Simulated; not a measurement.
# Co2B6V2, PBE: a self-consistent calculation at fixed positions

Program: an electronic-structure code (development build), plane waves with its own PAW datasets. The cell is strained, with displaced atoms. It was generated, and needn't be a real material.

## Input

Lengths are in Å, energies in eV and positions fractional. Keys for the starting density, mixing and convergence are left out.

```yaml
crystal:
  lattice:
    - [3.05119, 0.011395, 0.071065]
    - [1.492704, -8.426837, 0.20811]
    - [-0.069663, 0.058608, -2.903486]
  atoms:
    - { symbol: Co, position: [0.200497, 0.589018, 0.745077] }
    - { symbol: Co, position: [0.781081, 0.41115, 0.250271] }
    - { symbol: B, position: [0.65926, 0.691843, 0.741744] }
    - { symbol: B, position: [0.336253, 0.309047, 0.254709] }
    - { symbol: V, position: [0.919022, 0.144694, 0.760939] }
    - { symbol: V, position: [0.058435, 0.853974, 0.262416] }
    - { symbol: B, position: [0.335015, 0.345915, 0.739712] }
    - { symbol: B, position: [0.660271, 0.648807, 0.248608] }
    - { symbol: B, position: [0.518927, 0.94669, 0.737089] }
    - { symbol: B, position: [0.480847, 0.05514, 0.252097] }
kpoints:
  mp_grid: { grid: [6, 2, 6], shift: [0.0, 0.0, 0.0] }
magnetization:
  spin_polarized: false
scf:
  occupations: { method: fermi_dirac }
  lower_state_search: "off"
hamiltonian:
  pseudopotentials: { kind: paw }
  xc: pbe
basis:
  ecutwfc: 420
```

## Result

- Free energy: -17013.3040 eV per cell, -1701.3304 eV per atom (its zero depends on the PAW datasets)
- Energy extrapolated to zero smearing: -17013.2381 eV per cell
- Valence electrons: 78
- k-points at the start of the run: 40
- Spin: not polarised

Electrons near each atom are the smooth valence density's integral over a sphere (radii in Å: Co 1.39, B 1.15, V 1.40). The spheres may overlap, only waves up to 11 Å⁻¹ are summed, and the values aren't ionic charges.

| Atom | Electrons |
|---|---|
| Co 1 | 18.23 |
| Co 2 | 18.25 |
| B 3 | 4.46 |
| B 4 | 4.50 |
| V 5 | 12.91 |
| V 6 | 12.89 |
| B 7 | 4.00 |
| B 8 | 3.99 |
| B 9 | 3.48 |
| B 10 | 3.48 |

Long-wave Fourier components of the smooth valence density, as its integral over the cell times exp(-iG·r), in electrons:

| h k l | d, Å | Re | Im |
|---|---|---|---|
| 0 1 0 | 8.427 | -12.7 | 0.00 |
| 0 2 0 | 4.213 | 6.29 | -0.12 |
| 1 0 0 | 3.005 | 15.6 | 1.42 |
| 1 1 0 | 2.995 | 16.8 | 1.54 |
| 0 0 1 | 2.899 | -0.84 | -0.01 |
| 0 3 0 | 2.809 | -5.64 | -0.10 |
| 0 1 -1 | 2.777 | 1.86 | -1.20 |
| 0 1 1 | 2.708 | -1.38 | -0.95 |
| 1 -1 0 | 2.690 | -11.1 | -0.77 |
| 1 2 0 | 2.669 | -12.5 | -0.65 |
| 0 2 -1 | 2.435 | -32.0 | -0.84 |
| 0 2 1 | 2.344 | 30.9 | -0.74 |
| 1 -2 0 | 2.271 | 9.82 | 0.73 |
| 1 3 0 | 2.251 | 9.78 | 0.38 |

This state isn't known to be the ground state.
